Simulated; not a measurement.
# Ir6Os2, PBE: a self-consistent calculation at fixed positions

Program: an electronic-structure code (development build), plane waves with its own PAW datasets. The cell is a known structure type with other elements put in, then strained and with its atoms displaced. It was generated, and needn't be a real material.

## Input

Lengths are in Å, energies in eV and positions fractional. Keys for the starting density, mixing and convergence are left out.

```yaml
crystal:
  lattice:
    - [4.941578, 0.022472, 0.042462]
    - [0.022472, 4.745067, -0.111356]
    - [0.042462, -0.111356, 4.75643]
  atoms:
    - { symbol: Ir, position: [0.243861, 0.997654, 0.501188] }
    - { symbol: Ir, position: [0.519445, 0.745501, 0.003686] }
    - { symbol: Ir, position: [0.737441, 0.019775, 0.490098] }
    - { symbol: Ir, position: [0.512008, 0.238778, 0.006032] }
    - { symbol: Ir, position: [0.013929, 0.478451, 0.731554] }
    - { symbol: Ir, position: [0.997374, 0.495109, 0.241192] }
    - { symbol: Os, position: [0.993764, 0.014977, 0.01208] }
    - { symbol: Os, position: [0.501789, 0.495838, 0.513908] }
kpoints:
  mp_grid: { grid: [4, 4, 4], shift: [0.0, 0.0, 0.5] }
magnetization:
  spin_polarized: false
scf:
  occupations: { method: fermi_dirac }
  lower_state_search: "off"
hamiltonian:
  pseudopotentials: { kind: paw }
  xc: pbe
basis:
  ecutwfc: 420
```

## Result

- Free energy: -94375.6434 eV per cell, -11796.9554 eV per atom (its zero depends on the PAW datasets)
- Energy extrapolated to zero smearing: -94375.5092 eV per cell
- Valence electrons: 134
- k-points at the start of the run: 32
- Spin: not polarised

Electrons near each atom are the smooth valence density's integral over a sphere (radii in Å: Ir 1.40, Os 1.40). The spheres may overlap, only waves up to 11 Å⁻¹ are summed, and the values aren't ionic charges.

| Atom | Electrons |
|---|---|
| Ir 1 | 16.36 |
| Ir 2 | 16.43 |
| Ir 3 | 16.44 |
| Ir 4 | 16.51 |
| Ir 5 | 16.47 |
| Ir 6 | 16.49 |
| Os 7 | 15.20 |
| Os 8 | 15.19 |

Long-wave Fourier components of the smooth valence density, as its integral over the cell times exp(-iG·r), in electrons:

| h k l | d, Å | Re | Im |
|---|---|---|---|
| 1 0 0 | 4.941 | -0.47 | 2.35 |
| 0 0 1 | 4.752 | -0.81 | -1.49 |
| 0 1 0 | 4.741 | 0.55 | -5.20 |
| 1 0 1 | 3.456 | 0.01 | 1.64 |
| 0 1 -1 | 3.438 | -1.57 | 2.86 |
| 1 1 0 | 3.438 | -1.73 | -1.43 |
| 1 -1 0 | 3.404 | -3.59 | 3.37 |
| 1 0 -1 | 3.395 | -4.01 | 3.69 |
| 0 1 1 | 3.280 | 0.07 | -1.38 |
| 1 -1 1 | 2.830 | 0.87 | 1.97 |
| 1 1 -1 | 2.814 | -1.94 | -0.66 |
| 1 1 1 | 2.757 | -0.44 | -0.36 |
| 1 -1 -1 | 2.709 | 3.32 | 0.88 |
| 2 0 0 | 2.470 | 29.7 | -5.70 |

This state isn't known to be the ground state.
